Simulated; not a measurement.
# Ni4F8, a composed functional: a self-consistent calculation at fixed positions

Program: an electronic-structure code (development build), plane waves with its own PAW datasets. The cell is a slab in vacuum. It was generated, and needn't be a real material.

## Input

Lengths are in Å, energies in eV and positions fractional. Keys for the starting density, mixing and convergence are left out.

```yaml
crystal:
  lattice:
    - [6.763711, 0.0, 0.0]
    - [0.056977, 3.068544, 0.0]
    - [0.0, 0.0, 19.424675]
  atoms:
    - { symbol: Ni, position: [0.869429, 0.962009, 0.031611] }
    - { symbol: Ni, position: [0.374811, 0.008647, 0.221808] }
    - { symbol: Ni, position: [0.366384, 0.497389, 0.030631] }
    - { symbol: Ni, position: [0.843875, 0.494257, 0.214876] }
    - { symbol: F, position: [0.874254, 0.028375, 0.133728] }
    - { symbol: F, position: [0.365993, 0.037233, 0.306955] }
    - { symbol: F, position: [0.661074, 0.521982, 0.031509] }
    - { symbol: F, position: [0.196243, 0.526428, 0.222678] }
    - { symbol: F, position: [0.347295, 0.031675, 0.111643] }
    - { symbol: F, position: [0.865556, 0.910617, 0.287296] }
    - { symbol: F, position: [0.059407, 0.596733, 0.036574] }
    - { symbol: F, position: [0.548955, 0.493589, 0.200365] }
kpoints:
  mp_grid: { grid: [3, 6, 1], shift: [0.5, 0.0, 0.0] }
magnetization:
  spin_polarized: false
scf:
  occupations: { method: cold, width: 0.0375 }
  lower_state_search: "off"
hamiltonian:
  pseudopotentials: { kind: paw }
  xc:
    exchange: { pbe: { weight: 1.0, kappa: 1.237, mu: 0.236 } }
    correlation: lda
basis:
  ecutwfc: 420
```

## Result

- Free energy: -30083.1543 eV per cell, -2506.9295 eV per atom (its zero depends on the PAW datasets)
- Energy extrapolated to zero smearing: -30083.1535 eV per cell
- Valence electrons: 128
- k-points at the start of the run: 10
- Spin: not polarised

Electrons near each atom are the smooth valence density's integral over a sphere (radii in Å: Ni 1.38, F 0.96). The spheres may overlap, only waves up to 11 Å⁻¹ are summed, and the values aren't ionic charges.

| Atom | Electrons |
|---|---|
| Ni 1 | 17.99 |
| Ni 2 | 18.43 |
| Ni 3 | 17.11 |
| Ni 4 | 17.19 |
| F 5 | 6.68 |
| F 6 | 6.72 |
| F 7 | 6.71 |
| F 8 | 6.69 |
| F 9 | 6.68 |
| F 10 | 6.62 |
| F 11 | 6.79 |
| F 12 | 6.73 |

Long-wave Fourier components of the smooth valence density, as its integral over the cell times exp(-iG·r), in electrons:

| h k l | d, Å | Re | Im |
|---|---|---|---|
| 0 0 1 | 19.425 | 64.7 | -81.4 |
| 0 0 2 | 9.712 | -10.2 | -44.5 |
| 1 0 0 | 6.763 | -2.88 | 0.02 |
| 0 0 3 | 6.475 | 12.6 | 9.09 |
| 1 0 1 | 6.387 | 0.27 | 7.32 |
| 1 0 -1 | 6.387 | 3.50 | -1.36 |
| 1 0 2 | 5.550 | 8.49 | 3.07 |
| 1 0 -2 | 5.550 | 3.91 | 3.72 |
| 0 0 4 | 4.856 | 51.7 | -11.8 |
| 1 0 3 | 4.677 | 4.78 | -5.48 |
| 1 0 -3 | 4.677 | 1.40 | 4.03 |
| 1 0 4 | 3.945 | -3.22 | -3.73 |
| 1 0 -4 | 3.945 | 1.44 | 4.82 |
| 0 0 5 | 3.885 | 37.4 | -48.7 |

This state isn't known to be the ground state.
